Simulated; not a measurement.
# I6Rb2N, r2SCAN: a self-consistent calculation at fixed positions

Program: an electronic-structure code (development build), plane waves with its own PAW datasets. The cell is a known structure type with other elements put in, at an estimated volume. It was generated, and needn't be a real material.

## Input

Lengths are in Å, energies in eV and positions fractional. Keys for the starting density, mixing and convergence are left out.

```yaml
crystal:
  lattice:
    - [0.0, 5.577306, 5.577306]
    - [5.577306, 0.0, 5.577306]
    - [5.577306, 5.577306, 0.0]
  atoms:
    - { symbol: I, position: [0.7647, 0.2353, 0.2353] }
    - { symbol: I, position: [0.2353, 0.7647, 0.2353] }
    - { symbol: I, position: [0.2353, 0.7647, 0.7647] }
    - { symbol: I, position: [0.7647, 0.2353, 0.7647] }
    - { symbol: I, position: [0.2353, 0.2353, 0.7647] }
    - { symbol: I, position: [0.7647, 0.7647, 0.2353] }
    - { symbol: Rb, position: [0.25, 0.25, 0.25] }
    - { symbol: Rb, position: [0.75, 0.75, 0.75] }
    - { symbol: "N", position: [0.0, 0.0, 0.0] }
kpoints:
  mp_grid: { grid: [3, 3, 3], shift: [0.0, 0.0, 0.0] }
magnetization:
  spin_polarized: false
scf:
  occupations: { method: fermi_dirac }
  lower_state_search: "off"
hamiltonian:
  pseudopotentials: { kind: paw }
  xc: r2scan
basis:
  ecutwfc: 500
```

## Result

- Free energy: -52110.8422 eV per cell, -5790.0936 eV per atom (its zero depends on the PAW datasets)
- Energy extrapolated to zero smearing: -52110.7409 eV per cell
- Valence electrons: 125
- k-points at the start of the run: 4
- Spin: not polarised

Electrons near each atom are the smooth valence density's integral over a sphere (radii in Å: I 1.40, Rb 1.40, N 1.02). The spheres may overlap, only waves up to 11 Å⁻¹ are summed, and the values aren't ionic charges.

| Atom | Electrons |
|---|---|
| I 1 | 14.99 |
| I 2 | 14.99 |
| I 3 | 14.99 |
| I 4 | 14.99 |
| I 5 | 14.99 |
| I 6 | 14.99 |
| Rb 7 | 7.45 |
| Rb 8 | 7.45 |
| N 9 | 4.24 |

Long-wave Fourier components of the smooth valence density, as its integral over the cell times exp(-iG·r), in electrons:

| h k l | d, Å | Re | Im |
|---|---|---|---|
| 0 0 1 | 6.440 | 12.8 | 0.00 |
| 0 1 0 | 6.440 | 12.8 | 0.00 |
| 1 0 0 | 6.440 | 12.8 | 0.00 |
| 1 1 1 | 6.440 | 12.8 | 0.00 |
| 0 1 1 | 5.577 | 19.8 | 0.00 |
| 1 0 1 | 5.577 | 19.8 | 0.00 |
| 1 1 0 | 5.577 | 19.8 | 0.00 |
| 0 1 -1 | 3.944 | -9.11 | 0.00 |
| 1 0 -1 | 3.944 | -9.11 | 0.00 |
| 1 1 2 | 3.944 | -9.11 | 0.00 |
| 1 2 1 | 3.944 | -9.11 | 0.00 |
| 1 -1 0 | 3.944 | -9.11 | 0.00 |
| 2 1 1 | 3.944 | -9.11 | 0.00 |
| 0 1 2 | 3.363 | 1.51 | 0.00 |

This state isn't known to be the ground state.
